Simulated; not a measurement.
# Cd2Cl2O2H2, PBE with spin-orbit coupling: a self-consistent calculation at fixed positions

Program: an electronic-structure code (development build), plane waves with its own PAW datasets. The cell is strained, with displaced atoms. It was generated, and needn't be a real material.

## Input

Lengths are in Å, energies in eV and positions fractional. Keys for the starting density, mixing and convergence are left out.

```yaml
crystal:
  lattice:
    - [1.878559, 3.263544, 0.009622]
    - [-1.896054, 3.273645, 0.006788]
    - [0.007952, 0.026586, 10.557634]
  atoms:
    - { symbol: Cd, position: [0.34068, 0.327754, 0.000907] }
    - { symbol: Cd, position: [0.663855, 0.665429, 0.501804] }
    - { symbol: Cl, position: [0.334539, 0.337479, 0.337085] }
    - { symbol: Cl, position: [0.659917, 0.668066, 0.83919] }
    - { symbol: O, position: [0.001462, 0.998429, 0.101821] }
    - { symbol: O, position: [0.992447, 0.001225, 0.601701] }
    - { symbol: H, position: [0.003081, 0.00182, 0.999016] }
    - { symbol: H, position: [0.00239, 0.989328, 0.501122] }
kpoints:
  mp_grid: { grid: [6, 6, 2], shift: [0.5, 0.5, 0.5] }
magnetization:
  noncollinear: true
  spin_orbit: true
scf:
  occupations: { method: gaussian, width: 0.1976 }
hamiltonian:
  pseudopotentials: { kind: paw_fr }
  xc: pbe
total_charge: 1
basis:
  ecutwfc: 420
```

## Result

- Free energy: -19844.7194 eV per cell, -2480.5899 eV per atom (its zero depends on the PAW datasets)
- Energy extrapolated to zero smearing: -19844.6401 eV per cell
- Valence electrons: 67
- k-points at the start of the run: 36
- Spin: spinor wavefunctions, with every site's spin moment under 0.01 μB

Electrons near each atom are the smooth valence density's integral over a sphere (radii in Å: Cd 1.40, Cl 1.28, O 0.95, H 0.66). The spheres may overlap, only waves up to 11 Å⁻¹ are summed, and the values aren't ionic charges.

| Atom | Electrons |
|---|---|
| Cd 1 | 18.47 |
| Cd 2 | 18.47 |
| Cl 3 | 6.00 |
| Cl 4 | 6.01 |
| O 5 | 5.54 |
| O 6 | 5.56 |
| H 7 | 0.85 |
| H 8 | 0.89 |

Long-wave Fourier components of the smooth valence density, as its integral over the cell times exp(-iG·r), in electrons:

| h k l | d, Å | Re | Im |
|---|---|---|---|
| 0 0 1 | 10.557 | 0.07 | 0.07 |
| 0 0 2 | 5.279 | 33.9 | -1.16 |
| 0 0 3 | 3.519 | 0.02 | 0.45 |
| 0 1 0 | 3.276 | -7.28 | -0.18 |
| 1 1 0 | 3.268 | -6.87 | 0.10 |
| 1 0 0 | 3.261 | -8.48 | 0.30 |
| 0 1 1 | 3.130 | -4.89 | -20.6 |
| 0 1 -1 | 3.128 | 5.98 | -20.7 |
| 1 1 1 | 3.127 | 5.31 | 20.4 |
| 1 0 1 | 3.119 | -5.97 | -20.4 |
| 1 1 -1 | 3.118 | -5.68 | 20.4 |
| 1 0 -1 | 3.113 | 5.12 | -20.1 |
| 0 1 2 | 2.785 | -7.62 | -10.8 |
| 1 1 2 | 2.785 | -7.60 | -10.5 |

A later search on this cell and these settings reached a state 1.3 meV per atom lower, so the state above isn't the ground state.
